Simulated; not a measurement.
# TmCu5, a composed functional: a self-consistent calculation at fixed positions

Program: an electronic-structure code (development build), plane waves with its own PAW datasets. The cell is a known structure type with other elements put in, at an estimated volume. It was generated, and needn't be a real material.

## Input

Lengths are in Å, energies in eV and positions fractional. Keys for the starting density, mixing and convergence are left out.

```yaml
crystal:
  lattice:
    - [4.95948191, 0.0, 0.0]
    - [-2.47974046, 4.29504103, 0.0]
    - [0.0, 0.0, 3.98614333]
  atoms:
    - { symbol: Tm, position: [0.0, 0.0, 0.0] }
    - { symbol: Cu, position: [0.3333, 0.6667, 0.0] }
    - { symbol: Cu, position: [0.6666, 0.3333, 0.0] }
    - { symbol: Cu, position: [0.5, 0.0, 0.5] }
    - { symbol: Cu, position: [0.5, 0.5, 0.5] }
    - { symbol: Cu, position: [0.0, 0.5, 0.5] }
kpoints:
  mp_grid: { grid: [4, 4, 5], shift: [0.0, 0.0, 0.5] }
magnetization:
  spin_polarized: false
scf:
  occupations: { method: fermi_dirac }
  lower_state_search: "off"
hamiltonian:
  pseudopotentials: { kind: paw }
  xc: { exchange: { rpw86: 0.7, b88: 0.3 }, correlation: pbe }
basis:
  ecutwfc: 420
```

## Result

- Free energy: -46208.0338 eV per cell, -7701.3390 eV per atom (its zero depends on the PAW datasets)
- Energy extrapolated to zero smearing: -46207.8178 eV per cell
- Valence electrons: 118
- k-points at the start of the run: 21
- Spin: not polarised

Electrons near each atom are the smooth valence density's integral over a sphere (radii in Å: Tm 1.40, Cu 1.40). The spheres may overlap, only waves up to 11 Å⁻¹ are summed, and the values aren't ionic charges.

| Atom | Electrons |
|---|---|
| Tm 1 | 20.90 |
| Cu 2 | 18.86 |
| Cu 3 | 18.86 |
| Cu 4 | 18.87 |
| Cu 5 | 18.87 |
| Cu 6 | 18.87 |

Long-wave Fourier components of the smooth valence density, as the integral over the cell of the density times exp(-iG·r), in electrons:

| h k l | d, Å | Re | Im |
|---|---|---|---|
| 0 1 0 | 4.295 | -14.5 | 0.00 |
| 1 -1 0 | 4.295 | -14.5 | -0.01 |
| 1 0 0 | 4.295 | -14.5 | -0.01 |
| 0 0 1 | 3.986 | 1.96 | 0.00 |
| 0 1 1 | 2.922 | 15.6 | 0.00 |
| 0 1 -1 | 2.922 | 15.6 | 0.00 |
| 1 0 1 | 2.922 | 15.5 | 0.00 |
| 1 0 -1 | 2.922 | 15.5 | 0.00 |
| 1 -1 1 | 2.922 | 15.5 | 0.00 |
| 1 -1 -1 | 2.922 | 15.5 | 0.00 |
| 1 1 0 | 2.480 | 27.1 | 0.01 |
| 1 -2 0 | 2.480 | 27.1 | 0.01 |
| 2 -1 0 | 2.480 | 27.1 | 0.02 |
| 0 2 0 | 2.147 | 36.4 | 0.00 |

This state isn't known to be the ground state. Spin polarisation was switched off, and a magnetic state may lie much lower.
